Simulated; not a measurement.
# Te2Pr6S, PBE: a self-consistent calculation at fixed positions

Program: an electronic-structure code (development build), plane waves with its own PAW datasets. The cell is a known structure type with other elements put in, then strained and with its atoms displaced. It was generated, and needn't be a real material.

## Input

Lengths are in Å, energies in eV and positions fractional. Keys for the starting density, mixing and convergence are left out.

```yaml
crystal:
  lattice:
    - [9.139198, -0.004743, -0.117323]
    - [-4.573706, 7.775596, 0.082339]
    - [-0.054884, 0.01279, 4.220198]
  atoms:
    - { symbol: Te, position: [0.345185, 0.686652, 0.460307] }
    - { symbol: Te, position: [0.658045, 0.343096, 0.485129] }
    - { symbol: Pr, position: [0.606344, 0.978413, 0.948205] }
    - { symbol: Pr, position: [0.418097, 0.356007, 0.031917] }
    - { symbol: Pr, position: [0.989934, 0.58439, 0.039202] }
    - { symbol: Pr, position: [0.238189, 0.01809, 0.565321] }
    - { symbol: Pr, position: [0.767672, 0.766728, 0.519285] }
    - { symbol: Pr, position: [0.977726, 0.236793, 0.490441] }
    - { symbol: S, position: [0.027361, 0.996032, 0.110177] }
kpoints:
  mp_grid: { grid: [3, 3, 4], shift: [0.0, 0.5, 0.5] }
magnetization:
  spin_polarized: false
scf:
  occupations: { method: fermi_dirac }
  lower_state_search: "off"
hamiltonian:
  pseudopotentials: { kind: paw }
  xc: pbe
basis:
  ecutwfc: 420
```

## Result

- Free energy: -56472.5686 eV per cell, -6274.7298 eV per atom (its zero depends on the PAW datasets)
- Energy extrapolated to zero smearing: -56471.1546 eV per cell
- Valence electrons: 116
- k-points at the start of the run: 18
- Spin: not polarised

Electrons near each atom are the smooth valence density's integral over a sphere (radii in Å: Te 1.40, Pr 1.40, S 1.32). The spheres may overlap, only waves up to 11 Å⁻¹ are summed, and the values aren't ionic charges.

| Atom | Electrons |
|---|---|
| Te 1 | 14.09 |
| Te 2 | 14.18 |
| Pr 3 | 10.41 |
| Pr 4 | 10.46 |
| Pr 5 | 10.38 |
| Pr 6 | 10.51 |
| Pr 7 | 10.43 |
| Pr 8 | 10.41 |
| S 9 | 5.37 |

Long-wave Fourier components of the smooth valence density, as its integral over the cell times exp(-iG·r), in electrons:

| h k l | d, Å | Re | Im |
|---|---|---|---|
| 1 -1 0 | 7.880 | -2.50 | -4.57 |
| 1 0 0 | 7.874 | -5.14 | 2.94 |
| 0 1 0 | 7.773 | -0.59 | -1.50 |
| 2 -1 0 | 4.568 | 4.81 | 0.15 |
| 1 -2 0 | 4.509 | 19.7 | 9.90 |
| 1 1 0 | 4.506 | 7.94 | -1.57 |
| 0 0 1 | 4.219 | -20.5 | -3.97 |
| 2 -2 0 | 3.940 | -8.33 | -13.5 |
| 2 0 0 | 3.937 | 0.25 | 1.79 |
| 0 2 0 | 3.887 | -7.10 | 3.88 |
| 1 -1 -1 | 3.759 | -0.23 | -1.43 |
| 1 0 -1 | 3.749 | 3.36 | 1.50 |
| 0 1 1 | 3.717 | 1.45 | 6.02 |
| 0 1 -1 | 3.699 | 1.12 | -7.90 |

This state isn't known to be the ground state.
